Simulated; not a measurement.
# Bi4Se4Te2, PBE: a self-consistent calculation at fixed positions

Program: an electronic-structure code (development build), plane waves with its own PAW datasets. The cell is strained, with displaced atoms. It was generated, and needn't be a real material.

## Input

Lengths are in Å, energies in eV and positions fractional. Keys for the starting density, mixing and convergence are left out.

```yaml
crystal:
  lattice:
    - [6.249333, 3.703437, 0.002718]
    - [-2.044383, 3.636358, -0.083338]
    - [-1.963843, 1.035187, 9.639202]
  atoms:
    - { symbol: Bi, position: [0.195522, 0.410565, 0.199128] }
    - { symbol: Bi, position: [0.695708, 0.903287, 0.187634] }
    - { symbol: Bi, position: [0.302411, 0.110569, 0.803085] }
    - { symbol: Bi, position: [0.806253, 0.585157, 0.811584] }
    - { symbol: Se, position: [0.105245, 0.680833, 0.63643] }
    - { symbol: Se, position: [0.609078, 0.181632, 0.632393] }
    - { symbol: Se, position: [0.397935, 0.818861, 0.366691] }
    - { symbol: Se, position: [0.887357, 0.324353, 0.365426] }
    - { symbol: Te, position: [0.007078, 0.007001, 0.999205] }
    - { symbol: Te, position: [0.499899, 0.480241, 0.001822] }
kpoints:
  mp_grid: { grid: [3, 5, 2], shift: [0.0, 0.5, 0.5] }
magnetization:
  spin_polarized: false
scf:
  occupations: { method: fermi_dirac }
  lower_state_search: "off"
hamiltonian:
  pseudopotentials: { kind: paw }
  xc: pbe
basis:
  ecutwfc: 420
```

## Result

- Free energy: -85424.2644 eV per cell, -8542.4264 eV per atom (its zero depends on the PAW datasets)
- Energy extrapolated to zero smearing: -85424.2628 eV per cell
- Valence electrons: 156
- k-points at the start of the run: 15
- Spin: not polarised

Electrons near each atom are the smooth valence density's integral over a sphere (radii in Å: Bi 1.40, Se 1.40, Te 1.40). The spheres may overlap, only waves up to 11 Å⁻¹ are summed, and the values aren't ionic charges.

| Atom | Electrons |
|---|---|
| Bi 1 | 12.71 |
| Bi 2 | 12.72 |
| Bi 3 | 12.72 |
| Bi 4 | 12.71 |
| Se 5 | 14.85 |
| Se 6 | 14.82 |
| Se 7 | 14.84 |
| Se 8 | 14.84 |
| Te 9 | 14.26 |
| Te 10 | 14.26 |

Long-wave Fourier components of the smooth valence density, as its integral over the cell times exp(-iG·r), in electrons:

| h k l | d, Å | Re | Im |
|---|---|---|---|
| 0 0 1 | 9.675 | 8.63 | -0.07 |
| 1 0 0 | 7.207 | -0.10 | 0.31 |
| 1 0 -1 | 6.153 | -0.03 | -1.11 |
| 1 0 1 | 5.468 | 1.10 | 0.90 |
| 0 0 2 | 4.838 | -14.8 | 0.03 |
| 1 0 -2 | 4.266 | -0.90 | 0.77 |
| 0 1 0 | 4.109 | -1.58 | -2.74 |
| 0 1 1 | 4.042 | 1.44 | -1.46 |
| 1 0 2 | 3.806 | -0.88 | 1.69 |
| 1 1 0 | 3.638 | 2.62 | 0.77 |
| 2 0 0 | 3.604 | 3.43 | -0.99 |
| 0 1 -1 | 3.566 | -1.30 | -1.58 |
| 1 -1 -1 | 3.538 | 4.30 | -1.60 |
| 2 0 -1 | 3.521 | -8.90 | -0.92 |

This state isn't known to be the ground state.
